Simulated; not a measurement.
# K4P4La2In2, PBE: a self-consistent calculation at fixed positions

Program: an electronic-structure code (development build), plane waves with its own PAW datasets. The cell is a known structure type with other elements put in, then strained and with its atoms displaced. It was generated, and needn't be a real material.

## Input

Lengths are in Å, energies in eV and positions fractional. Keys for the starting density, mixing and convergence are left out.

```yaml
crystal:
  lattice:
    - [-0.05357, -0.192791, 6.861368]
    - [6.948707, 0.182986, -0.053745]
    - [3.706118, 7.819837, -3.674223]
  atoms:
    - { symbol: K, position: [0.81812, 0.406661, 0.660767] }
    - { symbol: K, position: [0.17928, 0.569659, 0.354305] }
    - { symbol: K, position: [0.69465, 0.074068, 0.355975] }
    - { symbol: K, position: [0.342153, 0.94357, 0.641957] }
    - { symbol: P, position: [0.602431, 0.613509, 0.200726] }
    - { symbol: P, position: [0.418625, 0.373562, 0.80808] }
    - { symbol: P, position: [0.895554, 0.820123, 0.809593] }
    - { symbol: P, position: [0.096339, 0.194983, 0.199796] }
    - { symbol: La, position: [0.241853, 0.006593, 0.995831] }
    - { symbol: La, position: [0.728385, 0.98692, 0.981807] }
    - { symbol: In, position: [0.752314, 0.51124, 0.003152] }
    - { symbol: In, position: [0.279728, 0.493986, 0.007867] }
kpoints:
  mp_grid: { grid: [3, 3, 3], shift: [0.0, 0.0, 0.5] }
magnetization:
  spin_polarized: false
scf:
  occupations: { method: fermi_dirac }
  lower_state_search: "off"
hamiltonian:
  pseudopotentials: { kind: paw }
  xc: pbe
basis:
  ecutwfc: 420
```

## Result

- Free energy: -32874.2408 eV per cell, -2739.5201 eV per atom (its zero depends on the PAW datasets)
- Energy extrapolated to zero smearing: -32874.1213 eV per cell
- Valence electrons: 104
- k-points at the start of the run: 14
- Spin: not polarised

Electrons near each atom are the smooth valence density's integral over a sphere (radii in Å: K 1.40, P 1.39, La 1.40, In 1.40). The spheres may overlap, only waves up to 11 Å⁻¹ are summed, and the values aren't ionic charges.

| Atom | Electrons |
|---|---|
| K 1 | 7.85 |
| K 2 | 7.84 |
| K 3 | 7.84 |
| K 4 | 7.85 |
| P 5 | 4.43 |
| P 6 | 4.42 |
| P 7 | 4.42 |
| P 8 | 4.33 |
| La 9 | 8.32 |
| La 10 | 8.38 |
| In 11 | 11.54 |
| In 12 | 11.49 |

Long-wave Fourier components of the smooth valence density, as its integral over the cell times exp(-iG·r), in electrons:

| h k l | d, Å | Re | Im |
|---|---|---|---|
| 0 0 1 | 7.615 | 28.7 | 0.69 |
| 0 1 1 | 6.445 | -8.12 | 4.25 |
| 1 0 -1 | 6.384 | -0.02 | 1.98 |
| 0 1 0 | 6.194 | -7.67 | -1.42 |
| 1 0 0 | 6.123 | -3.18 | 1.58 |
| 1 -1 -1 | 4.909 | 2.67 | -0.34 |
| 1 1 0 | 4.844 | -0.50 | 0.02 |
| 1 -1 -2 | 4.279 | 12.5 | -1.09 |
| 0 1 2 | 4.204 | -5.50 | 4.10 |
| 1 0 -2 | 4.193 | -0.45 | -3.02 |
| 1 1 -1 | 4.093 | -9.22 | 0.29 |
| 1 1 1 | 4.082 | 7.62 | -1.19 |
| 0 1 -1 | 3.999 | -7.75 | -1.05 |
| 1 -1 0 | 3.988 | -5.74 | 0.82 |

This state isn't known to be the ground state.
